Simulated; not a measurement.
# O2N4H4, B3LYP: a self-consistent calculation at fixed positions

Program: an electronic-structure code (development build), plane waves with its own PAW datasets. The system is an isolated atom, molecule or cluster in a periodic box.

## Input

Lengths are in Å, energies in eV and positions fractional. Keys for the starting density, mixing and convergence are left out.

```yaml
crystal:
  lattice:
    - [11.553704, 0.0, 0.0]
    - [0.0, 11.75887, 0.0]
    - [0.0, 0.0, 12.054597]
  atoms:
    - { symbol: O, position: [0.610429786, 0.524291718, 0.521904647] }
    - { symbol: "N", position: [0.570754992, 0.440579402, 0.450976001] }
    - { symbol: "N", position: [0.507971826, 0.578285215, 0.555729967] }
    - { symbol: "N", position: [0.430412265, 0.591288447, 0.476742783] }
    - { symbol: O, position: [0.389570214, 0.488370389, 0.446920148] }
    - { symbol: "N", position: [0.46102091, 0.402860028, 0.470086099] }
    - { symbol: H, position: [0.58598255, 0.47429434, 0.373382769] }
    - { symbol: H, position: [0.4699742, 0.547333709, 0.626617231] }
    - { symbol: H, position: [0.473931615, 0.617226922, 0.404445063] }
    - { symbol: H, position: [0.452005195, 0.382773078, 0.544513588] }
kpoints:
  mp_grid: { grid: [1, 1, 1], shift: [0, 0, 0] }
magnetization:
  spin_polarized: false
scf:
  occupations: { method: fermi_dirac }
hamiltonian:
  pseudopotentials: { kind: paw }
  xc: b3lyp
basis:
  ecutwfc: 420
```

## Result

- Free energy: -2735.0363 eV per cell, -273.5036 eV per atom (its zero depends on the PAW datasets)
- Valence electrons: 36
- k-points at the start of the run: 1
- Spin: not polarised

Electrons near each atom are the smooth valence density's integral over a sphere (radii in Å: O 0.95, N 1.02, H 0.66). The spheres may overlap, only waves up to 11 Å⁻¹ are summed, and the values aren't ionic charges.

| Atom | Electrons |
|---|---|
| O 1 | 5.98 |
| N 2 | 5.77 |
| N 3 | 5.83 |
| N 4 | 5.91 |
| O 5 | 6.19 |
| N 6 | 5.96 |
| H 7 | 0.95 |
| H 8 | 0.95 |
| H 9 | 0.92 |
| H 10 | 1.15 |

Long-wave Fourier components of the smooth valence density, as its integral over the cell times exp(-iG·r), in electrons:

| h k l | d, Å | Re | Im |
|---|---|---|---|
| 0 0 1 | 12.055 | -33.4 | -2.85 |
| 0 1 0 | 11.759 | -31.7 | 0.96 |
| 1 0 0 | 11.554 | -30.8 | -1.02 |
| 0 1 1 | 8.417 | 27.7 | 1.72 |
| 0 1 -1 | 8.417 | 31.0 | -3.36 |
| 1 0 1 | 8.341 | 27.1 | 3.13 |
| 1 0 -1 | 8.341 | 29.9 | -1.26 |
| 1 1 0 | 8.241 | 27.3 | -0.30 |
| 1 -1 0 | 8.241 | 26.6 | 1.43 |
| 1 1 1 | 6.803 | -22.4 | -2.12 |
| 1 1 -1 | 6.803 | -28.0 | 2.55 |
| 1 -1 1 | 6.803 | -24.9 | -2.75 |
| 1 -1 -1 | 6.803 | -24.5 | 0.34 |
| 0 0 2 | 6.027 | 26.5 | 4.97 |

This state isn't known to be the ground state.
